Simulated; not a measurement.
# Mo2Te2Co2, PBE: a self-consistent calculation at fixed positions

Program: an electronic-structure code (development build), plane waves with its own PAW datasets. The cell is strained, with displaced atoms. It was generated, and needn't be a real material.

## Input

Lengths are in Å, energies in eV and positions fractional. Keys for the starting density, mixing and convergence are left out.

```yaml
crystal:
  lattice:
    - [5.173826, -0.008924, 0.001985]
    - [-0.008598, 5.078093, 0.003126]
    - [0.003348, 0.005472, 8.80123]
  atoms:
    - { symbol: Mo, position: [0.043331, 0.994872, 0.529527], spin: 2, spin_axis: [1.0, -0.00172, 0.00038] }
    - { symbol: Mo, position: [0.508788, 0.519995, 0.427188], spin: 2, spin_axis: [1.0, -0.00172, 0.00038] }
    - { symbol: Te, position: [0.944977, 0.933856, 0.034496] }
    - { symbol: Te, position: [0.487543, 0.464824, 0.013021] }
    - { symbol: Co, position: [0.066861, 0.440368, 0.279045], spin: 3, spin_axis: [1.0, -0.00172, 0.00038] }
    - { symbol: Co, position: [0.46804, 0.961112, 0.73417], spin: 3, spin_axis: [1.0, -0.00172, 0.00038] }
kpoints:
  mp_grid: { grid: [4, 4, 2], shift: [0.0, 0.5, 0.5] }
magnetization:
  noncollinear: true
  spin_orbit: false
scf:
  occupations: { method: fermi_dirac }
hamiltonian:
  pseudopotentials: { kind: paw }
  xc: pbe
basis:
  ecutwfc: 420
```

## Result

The moments were held by a constraint that the input above leaves out: spin_locking {"lock_directions": true}.

- Free energy: -34109.6604 eV per cell, -5684.9434 eV per atom (its zero depends on the PAW datasets)
- Energy extrapolated to zero smearing: -34109.4834 eV per cell
- Valence electrons: 94
- k-points at the start of the run: 16
- Spin: spinor wavefunctions
- Total spin moment of the cell: about (11.2, 0.0, 0.0) μB

Electrons near each atom are the smooth valence density's integral over a sphere (radii in Å: Mo 1.40, Te 1.40, Co 1.39). The spheres may overlap, only waves up to 11 Å⁻¹ are summed, and the values aren't ionic charges. The spin moments are the program's own, under a smooth weight round each atom that overlaps its neighbours', so an atom can show some of a neighbour's spin and they needn't add up to the total.

| Atom | Electrons | Spin moment (x, y, z), μB |
|---|---|---|
| Mo 1 | 12.05 | 2.46, 0.00, 0.00 |
| Mo 2 | 12.07 | 2.18, 0.00, 0.00 |
| Te 3 | 13.82 | -0.01, 0.00, 0.00 |
| Te 4 | 13.82 | -0.03, 0.00, 0.00 |
| Co 5 | 15.90 | 1.83, 0.00, 0.00 |
| Co 6 | 15.74 | 2.07, 0.00, 0.00 |

Long-wave Fourier components of the smooth valence density, as its integral over the cell times exp(-iG·r), in electrons:

| h k l | d, Å | Re | Im |
|---|---|---|---|
| 0 0 1 | 8.801 | 0.48 | -7.57 |
| 1 0 0 | 5.174 | -2.08 | -8.29 |
| 0 1 0 | 5.078 | -0.14 | 2.24 |
| 1 0 1 | 4.462 | -3.79 | -15.5 |
| 1 0 -1 | 4.459 | -1.04 | 29.0 |
| 0 1 1 | 4.401 | -8.20 | 33.5 |
| 0 0 2 | 4.401 | 11.1 | -0.29 |
| 0 1 -1 | 4.396 | 6.55 | -30.9 |
| 1 -1 0 | 3.630 | 16.0 | 5.97 |
| 1 1 0 | 3.618 | 9.89 | 1.68 |
| 1 -1 -1 | 3.356 | -1.65 | 7.30 |
| 1 -1 1 | 3.356 | 16.8 | -11.3 |
| 1 0 2 | 3.353 | 4.09 | 3.13 |
| 1 0 -2 | 3.351 | 1.01 | 13.0 |
